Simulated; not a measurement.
# SrTiO3, a composed functional: a self-consistent calculation at fixed positions

Program: an electronic-structure code (development build), plane waves with its own PAW datasets. The cell is a known structure type with other elements put in, at an estimated volume. It was generated, and needn't be a real material.

## Input

Lengths are in Å, energies in eV and positions fractional. Keys for the starting density, mixing and convergence are left out.

```yaml
crystal:
  lattice:
    - [3.856061, 0.0, 0.0]
    - [0.0, 3.856061, 0.0]
    - [0.0, 0.0, 3.856061]
  atoms:
    - { symbol: Sr, position: [0.0, 0.0, 0.0] }
    - { symbol: Ti, position: [0.5, 0.5, 0.5], spin: 1.0 }
    - { symbol: O, position: [0.5, 0.0, 0.5] }
    - { symbol: O, position: [0.0, 0.5, 0.5] }
    - { symbol: O, position: [0.5, 0.5, 0.0] }
kpoints:
  mp_grid: { grid: [3, 3, 3], shift: [0, 0, 0] }
magnetization:
  spin_polarized: true
scf:
  occupations: { method: fermi_dirac }
hamiltonian:
  pseudopotentials: { kind: paw }
  xc: { preset: r2scan0, exx: 0.14 }
basis:
  ecutwfc: 500
```

## Result

The hybrid ran on the mesh above. Its free energy and density were then corrected to a 5×5×5 mesh, by adding the change that an r2SCAN run showed between the two meshes.

- Free energy: -7773.1146 eV per cell, -1554.6229 eV per atom (its zero depends on the PAW datasets)
- Valence electrons: 40
- k-points at the start of the run: 4
- Spin: collinear, with every site's spin moment under 0.01 μB

Electrons near each atom are the smooth valence density's integral over a sphere (radii in Å: Sr 1.40, Ti 1.40, O 0.95). The spheres may overlap, only waves up to 11 Å⁻¹ are summed, and the values aren't ionic charges.

| Atom | Electrons |
|---|---|
| Sr 1 | 8.07 |
| Ti 2 | 12.22 |
| O 3 | 5.82 |
| O 4 | 5.82 |
| O 5 | 5.82 |

Long-wave Fourier components of the smooth valence density, as its integral over the cell times exp(-iG·r), in electrons:

| h k l | d, Å | Re | Im |
|---|---|---|---|
| 0 0 1 | 3.856 | -7.57 | 0.00 |
| 0 1 0 | 3.856 | -7.57 | 0.00 |
| 1 0 0 | 3.856 | -7.57 | 0.00 |
| 0 1 1 | 2.727 | 6.39 | 0.00 |
| 0 1 -1 | 2.727 | 6.39 | 0.00 |
| 1 0 1 | 2.727 | 6.39 | 0.00 |
| 1 0 -1 | 2.727 | 6.39 | 0.00 |
| 1 1 0 | 2.727 | 6.39 | 0.00 |
| 1 -1 0 | 2.727 | 6.39 | 0.00 |
| 1 1 1 | 2.226 | 8.13 | 0.00 |
| 1 1 -1 | 2.226 | 8.13 | 0.00 |
| 1 -1 1 | 2.226 | 8.13 | 0.00 |
| 1 -1 -1 | 2.226 | 8.13 | 0.00 |
| 0 0 2 | 1.928 | 15.3 | 0.00 |

This state isn't known to be the ground state. A hybrid can settle in a wrong state on a partly filled d or f shell, so these values are doubtful.
